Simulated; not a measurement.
# O6B2Ba5KP2, r2SCAN: a self-consistent calculation at fixed positions

Program: an electronic-structure code (development build), plane waves with its own PAW datasets. The cell is a crystal's, with a point defect. It was generated, and needn't be a real material.

## Input

Lengths are in Å, energies in eV and positions fractional. Keys for the starting density, mixing and convergence are left out.

```yaml
crystal:
  lattice:
    - [2.803629, 4.724007, 0.114984]
    - [-2.738328, 4.686305, 0.10967]
    - [0.013045, 0.318391, 13.135577]
  atoms:
    - { symbol: O, position: [0.524654, 0.511286, 0.258441] }
    - { symbol: O, position: [0.472743, 0.045258, 0.75095] }
    - { symbol: O, position: [0.962121, 0.516738, 0.263575] }
    - { symbol: O, position: [0.4713, 0.487001, 0.756217] }
    - { symbol: O, position: [0.510946, 0.954973, 0.252119] }
    - { symbol: O, position: [0.04392, 0.489018, 0.745426] }
    - { symbol: B, position: [0.332123, 0.333036, 0.750482] }
    - { symbol: B, position: [0.643006, 0.681852, 0.253183] }
    - { symbol: Ba, position: [0.332466, 0.349475, 0.093699] }
    - { symbol: Ba, position: [0.659606, 0.675165, 0.591529] }
    - { symbol: Ba, position: [0.335515, 0.320531, 0.404903] }
    - { symbol: Ba, position: [0.681271, 0.678658, 0.8959] }
    - { symbol: K, position: [0.014948, 0.980312, 0.251742] }
    - { symbol: Ba, position: [0.012109, 0.990577, 0.749557] }
    - { symbol: P, position: [0.996655, 0.005041, 0.008367] }
    - { symbol: P, position: [0.007513, 0.997078, 0.504305] }
kpoints:
  mp_grid: { grid: [4, 4, 2], shift: [0.0, 0.0, 0.0] }
magnetization:
  spin_polarized: false
scf:
  occupations: { method: fermi_dirac }
  lower_state_search: "off"
hamiltonian:
  pseudopotentials: { kind: paw }
  xc: r2scan
total_charge: 1
basis:
  ecutwfc: 500
```

## Result

- Free energy: -36634.9788 eV per cell, -2289.6862 eV per atom (its zero depends on the PAW datasets)
- Energy extrapolated to zero smearing: -36634.8122 eV per cell
- Valence electrons: 110
- k-points at the start of the run: 20
- Spin: not polarised

Electrons near each atom are the smooth valence density's integral over a sphere (radii in Å: O 0.95, B 1.15, Ba 1.40, K 1.40, P 1.39). The spheres may overlap, only waves up to 11 Å⁻¹ are summed, and the values aren't ionic charges.

| Atom | Electrons |
|---|---|
| O 1 | 5.85 |
| O 2 | 5.91 |
| O 3 | 5.69 |
| O 4 | 5.88 |
| O 5 | 5.92 |
| O 6 | 5.89 |
| B 7 | 5.30 |
| B 8 | 5.20 |
| Ba 9 | 7.31 |
| Ba 10 | 7.34 |
| Ba 11 | 7.35 |
| Ba 12 | 7.36 |
| K 13 | 7.90 |
| Ba 14 | 7.41 |
| P 15 | 4.23 |
| P 16 | 4.26 |

Long-wave Fourier components of the smooth valence density, as its integral over the cell times exp(-iG·r), in electrons:

| h k l | d, Å | Re | Im |
|---|---|---|---|
| 0 0 1 | 13.124 | -1.37 | 0.80 |
| 0 0 2 | 6.562 | -35.7 | 1.98 |
| 1 0 0 | 4.803 | -5.20 | -2.16 |
| 0 1 0 | 4.746 | -4.75 | 1.83 |
| 1 1 0 | 4.701 | -5.70 | 0.63 |
| 1 0 1 | 4.548 | -2.72 | -0.33 |
| 0 1 1 | 4.496 | -3.10 | -0.72 |
| 1 1 1 | 4.495 | 2.77 | -0.39 |
| 1 0 -1 | 4.473 | 3.02 | 0.55 |
| 0 1 -1 | 4.430 | 3.07 | 0.65 |
| 0 0 3 | 4.375 | 1.38 | 0.32 |
| 1 1 -1 | 4.359 | -1.15 | 3.00 |
| 1 0 2 | 3.924 | 2.52 | 0.88 |
| 1 1 2 | 3.912 | 3.15 | -1.35 |

This state isn't known to be the ground state.
